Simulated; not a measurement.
# Te2K2F8, a composed functional: a self-consistent calculation at fixed positions

Program: an electronic-structure code (development build), plane waves with its own PAW datasets. The cell is a known structure type with other elements put in, at an estimated volume, with no exact symmetry. It was generated, and needn't be a real material.

## Input

Lengths are in Å, energies in eV and positions fractional. Keys for the starting density, mixing and convergence are left out.

```yaml
crystal:
  lattice:
    - [-0.0025026, 6.05232655, 0.002559]
    - [6.03110227, -0.0025026, 0.00049549]
    - [3.01385017, 3.02259367, -5.48019743]
  atoms:
    - { symbol: Te, position: [0.493204, 0.016093, 0.991682] }
    - { symbol: Te, position: [0.995312, 0.509654, 0.0025] }
    - { symbol: K, position: [0.742614, 0.761667, 0.507168] }
    - { symbol: K, position: [0.255698, 0.279897, 0.467322] }
    - { symbol: F, position: [0.559714, 0.03387, 0.253224] }
    - { symbol: F, position: [0.027505, 0.212202, 0.23945] }
    - { symbol: F, position: [0.232869, 0.715153, 0.247471] }
    - { symbol: F, position: [0.747112, 0.528538, 0.238677] }
    - { symbol: F, position: [0.953414, 0.789281, 0.761461] }
    - { symbol: F, position: [0.445183, 0.921844, 0.797059] }
    - { symbol: F, position: [0.255964, 0.462888, 0.762279] }
    - { symbol: F, position: [0.777231, 0.301665, 0.749553] }
kpoints:
  mp_grid: { grid: [4, 4, 4], shift: [0.5, 0.5, 0.5] }
magnetization:
  spin_polarized: false
scf:
  occupations: { method: methfessel_paxton, width: 0.0258 }
  lower_state_search: "off"
hamiltonian:
  pseudopotentials: { kind: paw }
  xc: { exchange: r2scan, correlation: pbe }
basis:
  ecutwfc: 500
```

## Result

- Free energy: -23552.3958 eV per cell, -1962.6996 eV per atom (its zero depends on the PAW datasets)
- Energy extrapolated to zero smearing: -23552.3962 eV per cell
- Valence electrons: 106
- k-points at the start of the run: 32
- Spin: not polarised

Electrons near each atom are the smooth valence density's integral over a sphere (radii in Å: Te 1.40, K 1.40, F 0.96). The spheres may overlap, only waves up to 11 Å⁻¹ are summed, and the values aren't ionic charges.

| Atom | Electrons |
|---|---|
| Te 1 | 14.80 |
| Te 2 | 15.30 |
| K 3 | 7.88 |
| K 4 | 7.86 |
| F 5 | 6.77 |
| F 6 | 6.82 |
| F 7 | 6.82 |
| F 8 | 6.93 |
| F 9 | 6.82 |
| F 10 | 6.87 |
| F 11 | 6.84 |
| F 12 | 6.81 |

Long-wave Fourier components of the smooth valence density, as its integral over the cell times exp(-iG·r), in electrons:

| h k l | d, Å | Re | Im |
|---|---|---|---|
| 0 0 1 | 5.482 | 15.4 | -1.00 |
| 1 0 0 | 5.301 | 1.32 | 0.66 |
| 1 0 1 | 5.297 | -0.44 | -1.60 |
| 0 1 0 | 5.285 | -1.77 | 1.10 |
| 0 1 1 | 5.284 | -1.85 | -0.17 |
| 1 -1 0 | 4.274 | -26.5 | 1.03 |
| 1 1 1 | 4.270 | -23.4 | -1.28 |
| 1 -1 -1 | 3.371 | -33.0 | -3.80 |
| 1 1 0 | 3.370 | -31.3 | 0.41 |
| 1 -1 1 | 3.370 | -31.1 | -3.44 |
| 1 1 2 | 3.368 | -32.9 | -1.60 |
| 1 0 -1 | 3.130 | -0.34 | -0.68 |
| 1 0 2 | 3.127 | 1.88 | -5.38 |
| 0 1 -1 | 3.126 | 4.02 | 0.74 |

This state isn't known to be the ground state.
